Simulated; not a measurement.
# Cs2H2, r2SCAN: a self-consistent calculation at fixed positions

Program: an electronic-structure code (development build), plane waves with its own PAW datasets. The cell is strained, with displaced atoms. It was generated, and needn't be a real material.

## Input

Lengths are in Å, energies in eV and positions fractional. Keys for the starting density, mixing and convergence are left out.

```yaml
crystal:
  lattice:
    - [-3.313765, 0.069307, 3.189916]
    - [3.226515, 0.09946, 3.102665]
    - [0.030153, 6.341015, 0.168767]
  atoms:
    - { symbol: Cs, position: [0.063696, 0.025299, 0.031803] }
    - { symbol: Cs, position: [0.483722, 0.470855, 0.490044] }
    - { symbol: H, position: [0.986057, 0.951451, 0.505277] }
    - { symbol: H, position: [0.500926, 0.440375, 0.010038] }
kpoints:
  mp_grid: { grid: [4, 4, 3], shift: [0.5, 0.0, 0.0] }
magnetization:
  spin_polarized: false
scf:
  occupations: { method: cold, width: 0.0158 }
  lower_state_search: "off"
hamiltonian:
  pseudopotentials: { kind: paw }
  xc: r2scan
basis:
  ecutwfc: 500
```

## Result

- Free energy: -11404.6144 eV per cell, -2851.1536 eV per atom (its zero depends on the PAW datasets)
- Energy extrapolated to zero smearing: -11404.6144 eV per cell
- Valence electrons: 20
- k-points at the start of the run: 24
- Spin: not polarised

Electrons near each atom are the smooth valence density's integral over a sphere (radii in Å: Cs 1.40, H 0.66). The spheres may overlap, only waves up to 11 Å⁻¹ are summed, and the values aren't ionic charges.

| Atom | Electrons |
|---|---|
| Cs 1 | 6.69 |
| Cs 2 | 6.68 |
| H 3 | 0.60 |
| H 4 | 0.61 |

Long-wave Fourier components of the smooth valence density, as its integral over the cell times exp(-iG·r), in electrons:

| h k l | d, Å | Re | Im |
|---|---|---|---|
| 0 0 1 | 6.334 | -0.12 | -1.77 |
| 1 0 0 | 4.595 | -0.40 | -2.51 |
| 0 1 0 | 4.470 | 0.05 | -1.83 |
| 1 0 1 | 3.777 | 5.81 | -1.70 |
| 0 1 1 | 3.732 | 6.20 | -1.02 |
| 1 0 -1 | 3.664 | 6.26 | -0.82 |
| 0 1 -1 | 3.576 | 6.22 | -0.07 |
| 1 -1 0 | 3.269 | 8.77 | -1.69 |
| 0 0 2 | 3.167 | 8.23 | -1.06 |
| 1 1 0 | 3.142 | 7.67 | -0.15 |
| 1 -1 -1 | 2.917 | 0.01 | 0.18 |
| 1 -1 1 | 2.893 | -0.31 | -1.29 |
| 1 1 1 | 2.877 | -0.55 | -2.88 |
| 1 1 -1 | 2.757 | -0.08 | -1.40 |

This state isn't known to be the ground state.
